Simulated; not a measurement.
# Pt4As8, a composed functional: a self-consistent calculation at fixed positions

Program: an electronic-structure code (development build), plane waves with its own PAW datasets. The cell is strained, with displaced atoms. It was generated, and needn't be a real material.

## Input

Lengths are in Å, energies in eV and positions fractional. Keys for the starting density, mixing and convergence are left out.

```yaml
crystal:
  lattice:
    - [5.915116, 0.030507, -0.073164]
    - [0.030507, 5.912511, -0.027692]
    - [-0.073164, -0.027692, 6.063759]
  atoms:
    - { symbol: Pt, position: [0.003458, 0.996182, 0.988941] }
    - { symbol: Pt, position: [0.509872, 0.994356, 0.494762] }
    - { symbol: Pt, position: [0.497556, 0.494759, 0.007684] }
    - { symbol: Pt, position: [0.996575, 0.494231, 0.498292] }
    - { symbol: As, position: [0.377104, 0.378887, 0.383977] }
    - { symbol: As, position: [0.123205, 0.618161, 0.890966] }
    - { symbol: As, position: [0.873816, 0.123838, 0.622221] }
    - { symbol: As, position: [0.623697, 0.896306, 0.10687] }
    - { symbol: As, position: [0.610905, 0.627287, 0.614823] }
    - { symbol: As, position: [0.870295, 0.383659, 0.122992] }
    - { symbol: As, position: [0.118297, 0.896304, 0.379834] }
    - { symbol: As, position: [0.383414, 0.112718, 0.887954] }
kpoints:
  mp_grid: { grid: [3, 3, 3], shift: [0.0, 0.5, 0.5] }
magnetization:
  spin_polarized: false
scf:
  occupations: { method: fermi_dirac }
  lower_state_search: "off"
hamiltonian:
  pseudopotentials: { kind: paw }
  xc: { exchange: { rpbe: 0.84, rpw86: 0.16 }, correlation: pbesol }
basis:
  ecutwfc: 420
```

## Result

- Free energy: -89234.0579 eV per cell, -7436.1715 eV per atom (its zero depends on the PAW datasets)
- Energy extrapolated to zero smearing: -89234.0547 eV per cell
- Valence electrons: 192
- k-points at the start of the run: 14
- Spin: not polarised

Electrons near each atom are the smooth valence density's integral over a sphere (radii in Å: Pt 1.40, As 1.40). The spheres may overlap, only waves up to 11 Å⁻¹ are summed, and the values aren't ionic charges.

| Atom | Electrons |
|---|---|
| Pt 1 | 17.35 |
| Pt 2 | 17.36 |
| Pt 3 | 17.32 |
| Pt 4 | 17.25 |
| As 5 | 14.31 |
| As 6 | 14.33 |
| As 7 | 14.40 |
| As 8 | 14.36 |
| As 9 | 14.31 |
| As 10 | 14.34 |
| As 11 | 14.23 |
| As 12 | 14.37 |

Long-wave Fourier components of the smooth valence density, as its integral over the cell times exp(-iG·r), in electrons:

| h k l | d, Å | Re | Im |
|---|---|---|---|
| 0 0 1 | 6.062 | 1.15 | -0.84 |
| 1 0 0 | 5.914 | -1.28 | 1.27 |
| 0 1 0 | 5.912 | 2.07 | -1.51 |
| 1 0 -1 | 4.286 | 0.11 | -1.84 |
| 0 1 -1 | 4.252 | 2.35 | -0.94 |
| 0 1 1 | 4.213 | -0.71 | 2.22 |
| 1 1 0 | 4.202 | 0.45 | 0.56 |
| 1 0 1 | 4.183 | -0.47 | -0.59 |
| 1 -1 0 | 4.160 | -1.11 | 1.56 |
| 1 1 -1 | 3.493 | 14.5 | 2.48 |
| 1 -1 -1 | 3.447 | 15.0 | -3.39 |
| 1 1 1 | 3.416 | 14.5 | 3.77 |
| 1 -1 1 | 3.413 | 9.56 | -3.13 |
| 0 0 2 | 3.031 | 53.3 | 1.36 |

This state isn't known to be the ground state.
